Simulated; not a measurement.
# Cr2O8Nd2, a composed functional: a self-consistent calculation at fixed positions

Program: an electronic-structure code (development build), plane waves with its own PAW datasets. The cell is a slab in vacuum. It was generated, and needn't be a real material.

## Input

Lengths are in Å, energies in eV and positions fractional. Keys for the starting density, mixing and convergence are left out.

```yaml
crystal:
  lattice:
    - [9.89085, 0.0, 0.0]
    - [0.080997, 5.98693, 0.0]
    - [0.0, 0.0, 19.47766101]
  atoms:
    - { symbol: Cr, position: [0.346949, 0.215862, 0.44114424] }
    - { symbol: Cr, position: [0.589063, 0.737558, 0.44453501] }
    - { symbol: O, position: [0.762725, 0.16981, 0.56360263] }
    - { symbol: O, position: [0.994017, 0.421461, 0.50993503] }
    - { symbol: O, position: [0.922316, 0.915105, 0.50588499] }
    - { symbol: O, position: [0.189758, 0.659232, 0.55666986] }
    - { symbol: O, position: [0.671463, 0.503622, 0.45647907] }
    - { symbol: O, position: [0.255335, 0.993226, 0.46281754] }
    - { symbol: O, position: [0.509035, 0.764422, 0.51300961] }
    - { symbol: O, position: [0.437844, 0.265689, 0.50496333] }
    - { symbol: Nd, position: [0.085785, 0.734098, 0.43639737] }
    - { symbol: Nd, position: [0.843946, 0.242232, 0.4459175] }
kpoints:
  mp_grid: { grid: [2, 3, 1], shift: [0.5, 0.0, 0.0] }
magnetization:
  spin_polarized: false
scf:
  occupations: { method: fermi_dirac }
  lower_state_search: "off"
hamiltonian:
  pseudopotentials: { kind: paw }
  xc: { exchange: { b88: 0.84, slater: 0.16 }, correlation: pbe }
efield:
  axis: 3
  dipole_correction: true
basis:
  ecutwfc: 420
```

## Result

- Free energy: -25867.9523 eV per cell, -2155.6627 eV per atom (its zero depends on the PAW datasets)
- Energy extrapolated to zero smearing: -25867.2172 eV per cell
- Valence electrons: 104
- k-points at the start of the run: 3
- Spin: not polarised

Electrons near each atom are the smooth valence density's integral over a sphere (radii in Å: Cr 1.40, O 0.95, Nd 1.40). The spheres may overlap, only waves up to 11 Å⁻¹ are summed, and the values aren't ionic charges.

| Atom | Electrons |
|---|---|
| Cr 1 | 14.94 |
| Cr 2 | 15.15 |
| O 3 | 5.18 |
| O 4 | 5.38 |
| O 5 | 5.37 |
| O 6 | 5.16 |
| O 7 | 5.69 |
| O 8 | 5.62 |
| O 9 | 5.61 |
| O 10 | 5.61 |
| Nd 11 | 11.45 |
| Nd 12 | 11.56 |

Long-wave Fourier components of the smooth valence density, as its integral over the cell times exp(-iG·r), in electrons:

| h k l | d, Å | Re | Im |
|---|---|---|---|
| 0 0 1 | 19.478 | -97.9 | -16.4 |
| 1 0 0 | 9.890 | -1.45 | 0.95 |
| 0 0 2 | 9.739 | 81.0 | 29.2 |
| 1 0 1 | 8.818 | 0.62 | 0.93 |
| 1 0 -1 | 8.818 | 2.61 | -2.91 |
| 1 0 2 | 6.939 | -0.36 | -2.72 |
| 1 0 -2 | 6.939 | -3.62 | 4.87 |
| 0 0 3 | 6.493 | -57.5 | -36.1 |
| 0 1 0 | 5.987 | 0.62 | 0.55 |
| 0 1 1 | 5.723 | -0.04 | -0.73 |
| 0 1 -1 | 5.723 | -1.13 | -0.20 |
| 1 0 3 | 5.428 | 0.56 | 4.38 |
| 1 0 -3 | 5.428 | 3.98 | -6.65 |
| 1 1 0 | 5.153 | 3.21 | -3.91 |

This state isn't known to be the ground state.
